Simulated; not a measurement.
# Zn3Pt3, a composed functional: a self-consistent calculation at fixed positions

Program: an electronic-structure code (development build), plane waves with its own PAW datasets. The cell is a known structure type with other elements put in, at an estimated volume. It was generated, and needn't be a real material.

## Input

Lengths are in Å, energies in eV and positions fractional. Keys for the starting density, mixing and convergence are left out.

```yaml
crystal:
  lattice:
    - [2.475257, 4.287269, 0.0]
    - [-2.475257, 4.287269, 0.0]
    - [0.0, 0.0, 4.097313]
  atoms:
    - { symbol: Zn, position: [0.5, 0.5, 0.0] }
    - { symbol: Zn, position: [0.5, 0.0, 0.0] }
    - { symbol: Zn, position: [0.0, 0.5, 0.0] }
    - { symbol: Pt, position: [0.0, 0.0, 0.0] }
    - { symbol: Pt, position: [0.3333, 0.3334, 0.5] }
    - { symbol: Pt, position: [0.6666, 0.6667, 0.5] }
kpoints:
  mp_grid: { grid: [3, 3, 3], shift: [0, 0, 0] }
magnetization:
  spin_polarized: false
scf:
  occupations: { method: fermi_dirac, width: 0.0321 }
hamiltonian:
  pseudopotentials: { kind: paw }
  xc:
    exchange: pbe
    correlation: pbe
    exx: { coeff: 0.242, omega: 0.268 }
basis:
  ecutwfc: 420
```

## Result

The hybrid ran on the mesh above. Its free energy and density were then corrected to a 4×4×5 mesh, by adding the change that a PBE run showed between the two meshes.

- Free energy: -47532.1388 eV per cell, -7922.0231 eV per atom (its zero depends on the PAW datasets)
- Valence electrons: 90
- k-points at the start of the run: 8
- Spin: not polarised

Electrons near each atom are the smooth valence density's integral over a sphere (radii in Å: Zn 1.40, Pt 1.40). The spheres may overlap, only waves up to 11 Å⁻¹ are summed, and the values aren't ionic charges.

| Atom | Electrons |
|---|---|
| Zn 1 | 12.18 |
| Zn 2 | 12.17 |
| Zn 3 | 12.17 |
| Pt 4 | 17.18 |
| Pt 5 | 17.26 |
| Pt 6 | 17.26 |

Long-wave Fourier components of the smooth valence density, as its integral over the cell times exp(-iG·r), in electrons:

| h k l | d, Å | Re | Im |
|---|---|---|---|
| 0 1 0 | 4.287 | -9.80 | 0.00 |
| 1 0 0 | 4.287 | -9.80 | 0.00 |
| 1 1 0 | 4.287 | -9.80 | 0.00 |
| 0 0 1 | 4.097 | 15.4 | 0.00 |
| 0 1 1 | 2.962 | 13.1 | 0.00 |
| 0 1 -1 | 2.962 | 13.1 | 0.00 |
| 1 0 1 | 2.962 | 13.1 | 0.00 |
| 1 0 -1 | 2.962 | 13.1 | 0.00 |
| 1 1 1 | 2.962 | 13.1 | 0.00 |
| 1 1 -1 | 2.962 | 13.1 | 0.00 |
| 1 -1 0 | 2.475 | 19.0 | 0.01 |
| 1 2 0 | 2.475 | 19.0 | -0.01 |
| 2 1 0 | 2.475 | 19.0 | 0.01 |
| 0 2 0 | 2.144 | 20.3 | 0.00 |

This state isn't known to be the ground state.
